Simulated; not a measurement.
# DySe2Rb, a composed functional: a self-consistent calculation at fixed positions

Program: an electronic-structure code (development build), plane waves with its own PAW datasets. The cell is a known structure type with other elements put in, then strained and with its atoms displaced. It was generated, and needn't be a real material.

## Input

Lengths are in Å, energies in eV and positions fractional. Keys for the starting density, mixing and convergence are left out.

```yaml
crystal:
  lattice:
    - [2.039878, 3.530459, -0.006439]
    - [-2.057729, 3.540765, -0.011779]
    - [0.015983, -2.376838, 7.58494]
  atoms:
    - { symbol: Dy, position: [0.525966, 0.479797, 0.498291] }
    - { symbol: Se, position: [0.254476, 0.229791, 0.694236] }
    - { symbol: Se, position: [0.777192, 0.794703, 0.308818] }
    - { symbol: Rb, position: [0.98939, 0.025134, 0.006681] }
kpoints:
  mp_grid: { grid: [5, 5, 3], shift: [0.5, 0.0, 0.0] }
magnetization:
  spin_polarized: false
scf:
  occupations: { method: gaussian, width: 0.0675 }
  lower_state_search: "off"
hamiltonian:
  pseudopotentials: { kind: paw }
  xc:
    exchange: { pbe: { weight: 1.0, kappa: 0.46, mu: 0.1688 } }
    correlation: { pbe: { weight: 1.0, beta: 0.0626 } }
basis:
  ecutwfc: 420
```

## Result

- Free energy: -24647.4813 eV per cell, -6161.8703 eV per atom (its zero depends on the PAW datasets)
- Energy extrapolated to zero smearing: -24647.4334 eV per cell
- Valence electrons: 61
- k-points at the start of the run: 38
- Spin: not polarised

Electrons near each atom are the smooth valence density's integral over a sphere (radii in Å: Dy 1.40, Se 1.40, Rb 1.40). The spheres may overlap, only waves up to 11 Å⁻¹ are summed, and the values aren't ionic charges.

| Atom | Electrons |
|---|---|
| Dy 1 | 17.97 |
| Se 2 | 15.12 |
| Se 3 | 15.17 |
| Rb 4 | 7.49 |

Long-wave Fourier components of the smooth valence density, as its integral over the cell times exp(-iG·r), in electrons:

| h k l | d, Å | Re | Im |
|---|---|---|---|
| 0 0 1 | 7.579 | -21.1 | -0.41 |
| 0 0 2 | 3.789 | 1.06 | 0.23 |
| 0 1 0 | 3.508 | -4.04 | -2.94 |
| 1 1 -1 | 3.496 | -6.94 | 0.05 |
| 1 0 0 | 3.495 | -7.06 | 2.43 |
| 0 1 -1 | 3.396 | -4.84 | 2.62 |
| 1 0 -1 | 3.378 | -4.22 | 0.17 |
| 1 1 0 | 3.371 | -3.84 | 3.05 |
| 1 1 -2 | 3.009 | 36.4 | -3.86 |
| 0 1 1 | 3.006 | 35.1 | -0.69 |
| 1 0 1 | 3.003 | 36.5 | -3.98 |
| 0 1 -2 | 2.806 | 2.09 | -2.17 |
| 1 0 -2 | 2.793 | 4.46 | 1.77 |
| 1 1 1 | 2.784 | 3.85 | -2.48 |

This state isn't known to be the ground state.
